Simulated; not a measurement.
# B4Ir4Ca2, r2SCAN with spin-orbit coupling: a self-consistent calculation at fixed positions

Program: an electronic-structure code (development build), plane waves with its own PAW datasets. The cell is a known structure type with other elements put in, at an estimated volume. It was generated, and needn't be a real material.

## Input

Lengths are in Å, energies in eV and positions fractional. Keys for the starting density, mixing and convergence are left out.

```yaml
crystal:
  lattice:
    - [0.0, 4.455684, 2.868081]
    - [0.0, -4.455684, 2.868081]
    - [5.089485, 0.0, -2.868081]
  atoms:
    - { symbol: B, position: [0.699, 0.801, 0.25] }
    - { symbol: B, position: [0.051, 0.449, 0.25] }
    - { symbol: B, position: [0.301, 0.199, 0.75] }
    - { symbol: B, position: [0.949, 0.551, 0.75] }
    - { symbol: Ir, position: [0.74475, 0.49475, 0.9895] }
    - { symbol: Ir, position: [0.00525, 0.75525, 0.5105] }
    - { symbol: Ir, position: [0.25525, 0.50525, 0.0105] }
    - { symbol: Ir, position: [0.99475, 0.24475, 0.4895] }
    - { symbol: Ca, position: [0.375, 0.125, 0.25] }
    - { symbol: Ca, position: [0.625, 0.875, 0.75] }
kpoints:
  mp_grid: { grid: [4, 4, 4], shift: [0.0, 0.0, 0.5] }
magnetization:
  noncollinear: true
  spin_orbit: true
scf:
  occupations: { method: fermi_dirac }
hamiltonian:
  pseudopotentials: { kind: paw_fr }
  xc: r2scan
basis:
  ecutwfc: 500
```

## Result

- Free energy: -51970.3697 eV per cell, -5197.0370 eV per atom (its zero depends on the PAW datasets)
- Energy extrapolated to zero smearing: -51970.3543 eV per cell
- Valence electrons: 100
- k-points at the start of the run: 64 (the crystal's symmetry wasn't imposed)
- Spin: spinor wavefunctions, with every site's spin moment under 0.01 μB

Electrons near each atom are the smooth valence density's integral over a sphere (radii in Å: B 1.15, Ir 1.40, Ca 1.40). The spheres may overlap, only waves up to 11 Å⁻¹ are summed, and the values aren't ionic charges.

| Atom | Electrons |
|---|---|
| B 1 | 3.64 |
| B 2 | 3.64 |
| B 3 | 3.64 |
| B 4 | 3.64 |
| Ir 5 | 16.86 |
| Ir 6 | 16.86 |
| Ir 7 | 16.86 |
| Ir 8 | 16.86 |
| Ca 9 | 8.60 |
| Ca 10 | 8.60 |

Long-wave Fourier components of the smooth valence density, as its integral over the cell times exp(-iG·r), in electrons:

| h k l | d, Å | Re | Im |
|---|---|---|---|
| 0 1 0 | 4.359 | -17.6 | 0.00 |
| 0 1 -1 | 4.359 | -17.6 | 0.00 |
| 1 0 0 | 4.359 | 17.6 | 0.00 |
| 1 0 -1 | 4.359 | -17.6 | 0.00 |
| 1 -1 1 | 3.353 | -5.22 | 0.00 |
| 1 -1 -1 | 3.353 | 5.22 | 0.00 |
| 0 1 1 | 2.775 | -26.0 | 0.00 |
| 0 1 -2 | 2.775 | -26.0 | 0.00 |
| 1 0 1 | 2.775 | -26.0 | 0.00 |
| 1 0 -2 | 2.775 | 26.0 | 0.00 |
| 1 -2 0 | 2.553 | -6.39 | 0.00 |
| 1 -2 1 | 2.553 | 6.39 | 0.00 |
| 2 -1 0 | 2.553 | 6.39 | 0.00 |
| 2 -1 -1 | 2.553 | 6.39 | 0.00 |

This state isn't known to be the ground state.
